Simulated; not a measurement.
# Na2S6Yb2, LDA: a self-consistent calculation at fixed positions

Program: an electronic-structure code (development build), plane waves with its own PAW datasets. The cell is a known structure type with other elements put in, then strained and with its atoms displaced. It was generated, and needn't be a real material.

## Input

Lengths are in Å, energies in eV and positions fractional. Keys for the starting density, mixing and convergence are left out.

```yaml
crystal:
  lattice:
    - [3.616778, 0.008352, 0.003226]
    - [1.7947, -5.906748, -0.014085]
    - [-0.007995, -0.023739, -8.936349]
  atoms:
    - { symbol: Na, position: [0.739836, 0.508755, 0.760613] }
    - { symbol: Na, position: [0.202121, 0.482676, 0.244512] }
    - { symbol: S, position: [0.339747, 0.320236, 0.955095] }
    - { symbol: S, position: [0.669683, 0.690267, 0.439651] }
    - { symbol: S, position: [0.71056, 0.666543, 0.040538] }
    - { symbol: S, position: [0.336881, 0.273684, 0.541082] }
    - { symbol: S, position: [0.07857, 0.807656, 0.743227] }
    - { symbol: S, position: [0.887005, 0.187771, 0.261151] }
    - { symbol: Yb, position: [0.098433, 0.001217, 0.991256] }
    - { symbol: Yb, position: [0.008114, 0.012467, 0.503948] }
kpoints:
  mp_grid: { grid: [5, 3, 2], shift: [0.0, 0.0, 0.5] }
magnetization:
  spin_polarized: false
scf:
  occupations: { method: cold, width: 0.1315 }
  lower_state_search: "off"
hamiltonian:
  pseudopotentials: { kind: paw }
  xc: lda
basis:
  ecutwfc: 420
```

## Result

- Free energy: -35278.4397 eV per cell, -3527.8440 eV per atom (its zero depends on the PAW datasets)
- Energy extrapolated to zero smearing: -35278.4426 eV per cell
- Valence electrons: 102
- k-points at the start of the run: 15
- Spin: not polarised

Electrons near each atom are the smooth valence density's integral over a sphere (radii in Å: Na 1.40, S 1.32, Yb 1.40). The spheres may overlap, only waves up to 11 Å⁻¹ are summed, and the values aren't ionic charges.

| Atom | Electrons |
|---|---|
| Na 1 | 8.54 |
| Na 2 | 8.61 |
| S 3 | 5.29 |
| S 4 | 5.13 |
| S 5 | 5.20 |
| S 6 | 5.37 |
| S 7 | 5.35 |
| S 8 | 5.32 |
| Yb 9 | 22.26 |
| Yb 10 | 22.55 |

Long-wave Fourier components of the smooth valence density, as its integral over the cell times exp(-iG·r), in electrons:

| h k l | d, Å | Re | Im |
|---|---|---|---|
| 0 0 1 | 8.936 | 0.35 | 1.31 |
| 0 1 0 | 5.911 | 22.9 | -2.67 |
| 0 1 1 | 4.942 | -7.64 | 3.77 |
| 0 1 -1 | 4.918 | 2.02 | -0.15 |
| 0 0 2 | 4.468 | 29.5 | 2.93 |
| 0 1 2 | 3.574 | 43.2 | -1.76 |
| 0 1 -2 | 3.555 | 43.6 | -2.09 |
| 1 0 0 | 3.463 | 33.3 | -9.90 |
| 1 1 0 | 3.454 | 25.8 | -12.5 |
| 1 0 -1 | 3.232 | 3.58 | -7.39 |
| 1 0 1 | 3.225 | -9.22 | -9.53 |
| 1 1 -1 | 3.222 | -11.0 | -11.2 |
| 1 1 1 | 3.222 | 4.80 | -3.56 |
| 0 0 3 | 2.979 | -0.71 | 3.62 |

This state isn't known to be the ground state.
